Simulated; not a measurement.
# Br4Rh4Lu4, PBEsol: a self-consistent calculation at fixed positions

Program: an electronic-structure code (development build), plane waves with its own PAW datasets. The cell is a known structure type with other elements put in, then strained and with its atoms displaced. It was generated, and needn't be a real material.

## Input

Lengths are in Å, energies in eV and positions fractional. Keys for the starting density, mixing and convergence are left out.

```yaml
crystal:
  lattice:
    - [7.20715, -0.021354, -0.053502]
    - [-0.013365, 4.53977, 0.049354]
    - [-0.059515, 0.087716, 8.049414]
  atoms:
    - { symbol: Br, position: [0.784303, 0.244088, 0.609783] }
    - { symbol: Br, position: [0.713286, 0.76199, 0.109459] }
    - { symbol: Br, position: [0.2911, 0.251339, 0.886704] }
    - { symbol: Br, position: [0.214884, 0.748745, 0.391258] }
    - { symbol: Rh, position: [0.15413, 0.246746, 0.554164] }
    - { symbol: Rh, position: [0.342685, 0.741728, 0.063222] }
    - { symbol: Rh, position: [0.647522, 0.245273, 0.948435] }
    - { symbol: Rh, position: [0.847308, 0.741329, 0.445351] }
    - { symbol: Lu, position: [0.508558, 0.246203, 0.293674] }
    - { symbol: Lu, position: [0.990926, 0.756995, 0.806002] }
    - { symbol: Lu, position: [0.00884, 0.252168, 0.195631] }
    - { symbol: Lu, position: [0.495458, 0.747547, 0.703557] }
kpoints:
  mp_grid: { grid: [3, 4, 3], shift: [0.5, 0.5, 0.5] }
magnetization:
  spin_polarized: false
scf:
  occupations: { method: gaussian, width: 0.0311 }
  lower_state_search: "off"
hamiltonian:
  pseudopotentials: { kind: paw }
  xc: pbesol
basis:
  ecutwfc: 420
```

## Result

- Free energy: -94749.0513 eV per cell, -7895.7543 eV per atom (its zero depends on the PAW datasets)
- Energy extrapolated to zero smearing: -94749.0487 eV per cell
- Valence electrons: 196
- k-points at the start of the run: 18
- Spin: not polarised

Electrons near each atom are the smooth valence density's integral over a sphere (radii in Å: Br 1.40, Rh 1.40, Lu 1.40). The spheres may overlap, only waves up to 11 Å⁻¹ are summed, and the values aren't ionic charges.

| Atom | Electrons |
|---|---|
| Br 1 | 6.15 |
| Br 2 | 6.18 |
| Br 3 | 6.17 |
| Br 4 | 6.16 |
| Rh 5 | 16.13 |
| Rh 6 | 16.15 |
| Rh 7 | 16.20 |
| Rh 8 | 16.13 |
| Lu 9 | 22.72 |
| Lu 10 | 22.70 |
| Lu 11 | 22.70 |
| Lu 12 | 22.71 |

Long-wave Fourier components of the smooth valence density, as its integral over the cell times exp(-iG·r), in electrons:

| h k l | d, Å | Re | Im |
|---|---|---|---|
| 0 0 1 | 8.047 | 2.50 | -1.19 |
| 1 0 0 | 7.207 | -0.48 | 0.02 |
| 1 0 -1 | 5.408 | -7.50 | -0.23 |
| 1 0 1 | 5.330 | -9.29 | 0.05 |
| 0 1 0 | 4.539 | 0.46 | -0.07 |
| 0 0 2 | 4.024 | -20.7 | -1.64 |
| 0 1 1 | 3.991 | -45.8 | 0.52 |
| 0 1 -1 | 3.917 | 46.5 | -1.37 |
| 1 -1 0 | 3.850 | 0.91 | -0.17 |
| 1 1 0 | 3.831 | -0.33 | 1.49 |
| 2 0 0 | 3.603 | 44.7 | -1.18 |
| 1 0 -2 | 3.535 | 17.3 | -0.96 |
| 1 -1 -1 | 3.509 | -24.7 | -2.73 |
| 1 0 2 | 3.491 | -11.1 | 1.46 |

This state isn't known to be the ground state.
